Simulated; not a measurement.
# FeIr, PBE: a self-consistent calculation at fixed positions

Program: an electronic-structure code (development build), plane waves with its own PAW datasets. The cell is a known structure type with other elements put in, then strained and with its atoms displaced. It was generated, and needn't be a real material.

## Input

Lengths are in Å, energies in eV and positions fractional. Keys for the starting density, mixing and convergence are left out.

```yaml
crystal:
  lattice:
    - [2.578227, 0.007472, -0.006532]
    - [0.007472, 2.573612, -0.001825]
    - [-0.009237, -0.00258, 3.660443]
  atoms:
    - { symbol: Fe, position: [0.994482, 0.044767, 0.008269] }
    - { symbol: Ir, position: [0.51972, 0.358497, 0.498752] }
kpoints:
  mp_grid: { grid: [7, 7, 5], shift: [0.0, 0.0, 0.0] }
magnetization:
  spin_polarized: false
scf:
  occupations: { method: fermi_dirac }
  lower_state_search: "off"
hamiltonian:
  pseudopotentials: { kind: paw }
  xc: pbe
basis:
  ecutwfc: 420
```

## Result

- Free energy: -16415.0558 eV per cell, -8207.5279 eV per atom (its zero depends on the PAW datasets)
- Energy extrapolated to zero smearing: -16415.0088 eV per cell
- Valence electrons: 33
- k-points at the start of the run: 123
- Spin: not polarised

Electrons near each atom are the smooth valence density's integral over a sphere (radii in Å: Fe 1.40, Ir 1.40). The spheres may overlap, only waves up to 11 Å⁻¹ are summed, and the values aren't ionic charges.

| Atom | Electrons |
|---|---|
| Fe 1 | 16.52 |
| Ir 2 | 16.51 |

Long-wave Fourier components of the smooth valence density, as its integral over the cell times exp(-iG·r), in electrons:

| h k l | d, Å | Re | Im |
|---|---|---|---|
| 0 0 1 | 3.660 | 0.94 | -0.75 |
| 1 0 0 | 2.578 | 2.08 | 1.40 |
| 0 1 0 | 2.574 | 4.72 | -9.41 |
| 1 0 -1 | 2.113 | 14.9 | -0.05 |
| 0 1 -1 | 2.107 | 12.5 | 2.77 |
| 0 1 1 | 2.104 | 12.1 | 1.94 |
| 1 0 1 | 2.103 | 14.9 | -0.86 |
| 0 0 2 | 1.830 | 12.3 | -0.72 |
| 1 1 0 | 1.827 | 10.8 | 1.41 |
| 1 -1 0 | 1.816 | 9.62 | -1.60 |
| 1 1 -1 | 1.637 | 3.87 | -3.81 |
| 1 1 1 | 1.631 | 3.74 | -4.49 |
| 1 -1 -1 | 1.629 | 4.28 | 5.47 |
| 1 -1 1 | 1.625 | 4.44 | 4.76 |

This state isn't known to be the ground state.
